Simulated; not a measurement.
# Fe3AsO7, r2SCAN with spin-orbit coupling: a self-consistent calculation at fixed positions

Program: an electronic-structure code (development build), plane waves with its own PAW datasets. The cell is a known structure type with other elements put in, then strained and with its atoms displaced. It was generated, and needn't be a real material.

## Input

Lengths are in Å, energies in eV and positions fractional. Keys for the starting density, mixing and convergence are left out.

```yaml
crystal:
  lattice:
    - [4.125612, 2.383495, 2.36055]
    - [-4.122081, 2.383543, 2.354323]
    - [0.001807, -4.764786, 2.355152]
  atoms:
    - { symbol: Fe, position: [0.538475, 0.141877, 0.548573] }
    - { symbol: Fe, position: [0.526161, 0.543826, 0.143025] }
    - { symbol: Fe, position: [0.156415, 0.537798, 0.53682] }
    - { symbol: As, position: [0.999456, 0.003896, 0.008614] }
    - { symbol: O, position: [0.230297, 0.218501, 0.238362] }
    - { symbol: O, position: [0.386797, 0.762534, 0.386925] }
    - { symbol: O, position: [0.383331, 0.399202, 0.767168] }
    - { symbol: O, position: [0.778137, 0.389113, 0.402303] }
    - { symbol: O, position: [0.823161, 0.142612, 0.841008] }
    - { symbol: O, position: [0.830031, 0.831639, 0.15364] }
    - { symbol: O, position: [0.142919, 0.838416, 0.838547] }
kpoints:
  mp_grid: { grid: [4, 4, 4], shift: [0.5, 0.5, 0.0] }
magnetization:
  noncollinear: true
  spin_orbit: true
scf:
  occupations: { method: fermi_dirac }
hamiltonian:
  pseudopotentials: { kind: paw_fr }
  xc: r2scan
basis:
  ecutwfc: 500
```

## Result

- Free energy: -22284.7109 eV per cell, -2025.8828 eV per atom (its zero depends on the PAW datasets)
- Energy extrapolated to zero smearing: -22284.5754 eV per cell
- Valence electrons: 105
- k-points at the start of the run: 32
- Spin: spinor wavefunctions, with every site's spin moment under 0.01 μB

Electrons near each atom are the smooth valence density's integral over a sphere (radii in Å: Fe 1.40, As 1.40, O 0.95). The spheres may overlap, only waves up to 11 Å⁻¹ are summed, and the values aren't ionic charges.

| Atom | Electrons |
|---|---|
| Fe 1 | 15.68 |
| Fe 2 | 15.71 |
| Fe 3 | 15.87 |
| As 4 | 18.85 |
| O 5 | 5.92 |
| O 6 | 5.62 |
| O 7 | 5.61 |
| O 8 | 5.55 |
| O 9 | 5.99 |
| O 10 | 5.95 |
| O 11 | 5.98 |

Long-wave Fourier components of the smooth valence density, as its integral over the cell times exp(-iG·r), in electrons:

| h k l | d, Å | Re | Im |
|---|---|---|---|
| 1 0 0 | 5.029 | -4.84 | -7.59 |
| 0 0 1 | 5.025 | -4.08 | -6.05 |
| 0 1 0 | 5.023 | -3.53 | -5.44 |
| 0 1 -1 | 4.126 | 7.59 | 0.90 |
| 1 0 -1 | 4.126 | 9.25 | 2.02 |
| 1 -1 0 | 4.124 | 8.48 | 3.00 |
| 1 1 -1 | 3.191 | 42.7 | -15.3 |
| 1 -1 1 | 3.189 | 42.4 | -17.0 |
| 1 -1 -1 | 3.186 | 40.0 | 17.2 |
| 1 0 1 | 3.170 | 18.0 | 15.3 |
| 1 1 0 | 3.170 | 20.0 | 17.1 |
| 0 1 1 | 3.166 | 20.6 | 16.1 |
| 2 0 -1 | 2.524 | 6.33 | 10.8 |
| 0 1 -2 | 2.523 | 5.23 | -9.12 |

A later search on this cell and these settings reached a lower state, so the state above isn't the ground state.
